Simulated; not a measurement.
# Na2Al2F8AuY, r2SCAN: a self-consistent calculation at fixed positions

Program: an electronic-structure code (development build), plane waves with its own PAW datasets. The cell is a stack of two films. It was generated, and needn't be a real material.

## Input

Lengths are in Å, energies in eV and positions fractional. Keys for the starting density, mixing and convergence are left out.

```yaml
crystal:
  lattice:
    - [5.063715, 0.050313, -0.183089]
    - [0.035021, 3.583046, -0.008066]
    - [-0.37317, -0.023619, 10.914174]
  atoms:
    - { symbol: Na, position: [0.831991, 0.753095, 0.648299] }
    - { symbol: Na, position: [0.332874, 0.747645, 0.086668] }
    - { symbol: Al, position: [0.842424, 0.266836, 0.243579] }
    - { symbol: Al, position: [0.337874, 0.247688, 0.487398] }
    - { symbol: F, position: [0.581055, 0.236393, 0.119017] }
    - { symbol: F, position: [0.079056, 0.252595, 0.606349] }
    - { symbol: F, position: [0.591178, 0.237115, 0.614306] }
    - { symbol: F, position: [0.093936, 0.234974, 0.121649] }
    - { symbol: F, position: [0.094001, 0.26204, 0.365165] }
    - { symbol: F, position: [0.591269, 0.251886, 0.366026] }
    - { symbol: F, position: [0.84545, 0.738727, 0.248177] }
    - { symbol: F, position: [0.344117, 0.756219, 0.489501] }
    - { symbol: Au, position: [0.309097, 0.544557, 0.880204] }
    - { symbol: "Y", position: [0.81042, 0.055496, 0.886099] }
kpoints:
  mp_grid: { grid: [4, 5, 2], shift: [0.5, 0.5, 0.5] }
magnetization:
  spin_polarized: false
scf:
  occupations: { method: fermi_dirac, width: 0.0739 }
  lower_state_search: "off"
hamiltonian:
  pseudopotentials: { kind: paw }
  xc: r2scan
basis:
  ecutwfc: 500
```

## Result

- Free energy: -27576.5579 eV per cell, -1969.7541 eV per atom (its zero depends on the PAW datasets)
- Energy extrapolated to zero smearing: -27576.5339 eV per cell
- Valence electrons: 110
- k-points at the start of the run: 20
- Spin: not polarised

Electrons near each atom are the smooth valence density's integral over a sphere (radii in Å: Na 1.40, Al 1.40, F 0.96, Au 1.40, Y 1.40). The spheres may overlap, only waves up to 11 Å⁻¹ are summed, and the values aren't ionic charges.

| Atom | Electrons |
|---|---|
| Na 1 | 8.49 |
| Na 2 | 8.72 |
| Al 3 | 4.38 |
| Al 4 | 4.36 |
| F 5 | 6.79 |
| F 6 | 6.77 |
| F 7 | 6.80 |
| F 8 | 6.78 |
| F 9 | 6.88 |
| F 10 | 6.80 |
| F 11 | 6.87 |
| F 12 | 6.86 |
| Au 13 | 17.91 |
| Y 14 | 8.75 |

Long-wave Fourier components of the smooth valence density, as its integral over the cell times exp(-iG·r), in electrons:

| h k l | d, Å | Re | Im |
|---|---|---|---|
| 0 0 1 | 10.893 | 4.34 | 0.70 |
| 0 0 2 | 5.447 | 5.24 | -2.21 |
| 1 0 0 | 5.054 | -2.92 | -7.73 |
| 1 0 -1 | 4.713 | -5.37 | -8.05 |
| 1 0 1 | 4.466 | -2.34 | -9.71 |
| 1 0 -2 | 3.842 | -18.5 | -12.8 |
| 0 0 3 | 3.631 | -4.85 | 11.2 |
| 0 1 0 | 3.583 | -6.74 | -9.39 |
| 1 0 2 | 3.582 | -1.59 | -19.1 |
| 0 1 -1 | 3.407 | 2.17 | 10.7 |
| 0 1 1 | 3.400 | -11.6 | 1.57 |
| 1 0 -3 | 3.052 | 17.1 | 7.70 |
| 0 1 -2 | 2.998 | 1.57 | 8.12 |
| 0 1 2 | 2.989 | -0.18 | -8.64 |

This state isn't known to be the ground state.
